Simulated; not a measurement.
# PN2Be2, a composed functional: a self-consistent calculation at fixed positions

Program: an electronic-structure code (development build), plane waves with its own PAW datasets. The cell is a known structure type with other elements put in, then strained and with its atoms displaced. It was generated, and needn't be a real material.

## Input

Lengths are in Å, energies in eV and positions fractional. Keys for the starting density, mixing and convergence are left out.

```yaml
crystal:
  lattice:
    - [1.446624, 2.665625, 0.03266]
    - [-1.463909, 2.675604, 0.006253]
    - [0.045464, 0.03868, 5.227116]
  atoms:
    - { symbol: P, position: [0.98531, 0.022569, 0.040859] }
    - { symbol: "N", position: [0.251537, 0.393066, 0.251598] }
    - { symbol: "N", position: [0.676861, 0.689973, 0.715562] }
    - { symbol: Be, position: [0.346283, 0.348834, 0.62133] }
    - { symbol: Be, position: [0.604719, 0.707488, 0.386382] }
kpoints:
  mp_grid: { grid: [7, 7, 4], shift: [0.5, 0.0, 0.0] }
magnetization:
  spin_polarized: false
scf:
  occupations: { method: fermi_dirac }
  lower_state_search: "off"
hamiltonian:
  pseudopotentials: { kind: paw }
  xc: { exchange: r2scan, correlation: pbe }
basis:
  ecutwfc: 500
```

## Result

- Free energy: -1713.3484 eV per cell, -342.6697 eV per atom (its zero depends on the PAW datasets)
- Energy extrapolated to zero smearing: -1713.3249 eV per cell
- Valence electrons: 19
- k-points at the start of the run: 99
- Spin: not polarised

Electrons near each atom are the smooth valence density's integral over a sphere (radii in Å: P 1.39, N 1.02, Be 1.31). The spheres may overlap, only waves up to 11 Å⁻¹ are summed, and the values aren't ionic charges.

| Atom | Electrons |
|---|---|
| P 1 | 4.72 |
| N 2 | 5.10 |
| N 3 | 5.03 |
| Be 4 | 3.16 |
| Be 5 | 3.28 |

Long-wave Fourier components of the smooth valence density, as its integral over the cell times exp(-iG·r), in electrons:

| h k l | d, Å | Re | Im |
|---|---|---|---|
| 0 0 1 | 5.226 | 0.41 | -0.78 |
| 1 1 0 | 2.670 | -3.04 | -0.01 |
| 0 0 2 | 2.613 | -4.64 | -1.83 |
| 0 1 0 | 2.563 | -2.63 | 0.85 |
| 1 0 0 | 2.548 | -0.77 | -0.19 |
| 1 1 1 | 2.392 | 5.29 | 0.03 |
| 1 1 -1 | 2.364 | -2.36 | 0.68 |
| 1 0 1 | 2.311 | -3.57 | -1.63 |
| 0 1 -1 | 2.309 | 4.93 | -1.57 |
| 0 1 1 | 2.293 | -2.68 | 0.26 |
| 1 0 -1 | 2.270 | 5.70 | 0.85 |
| 1 1 2 | 1.882 | 1.86 | 0.20 |
| 1 1 -2 | 1.854 | 2.96 | -0.69 |
| 1 0 2 | 1.845 | 1.44 | 0.76 |

This state isn't known to be the ground state.
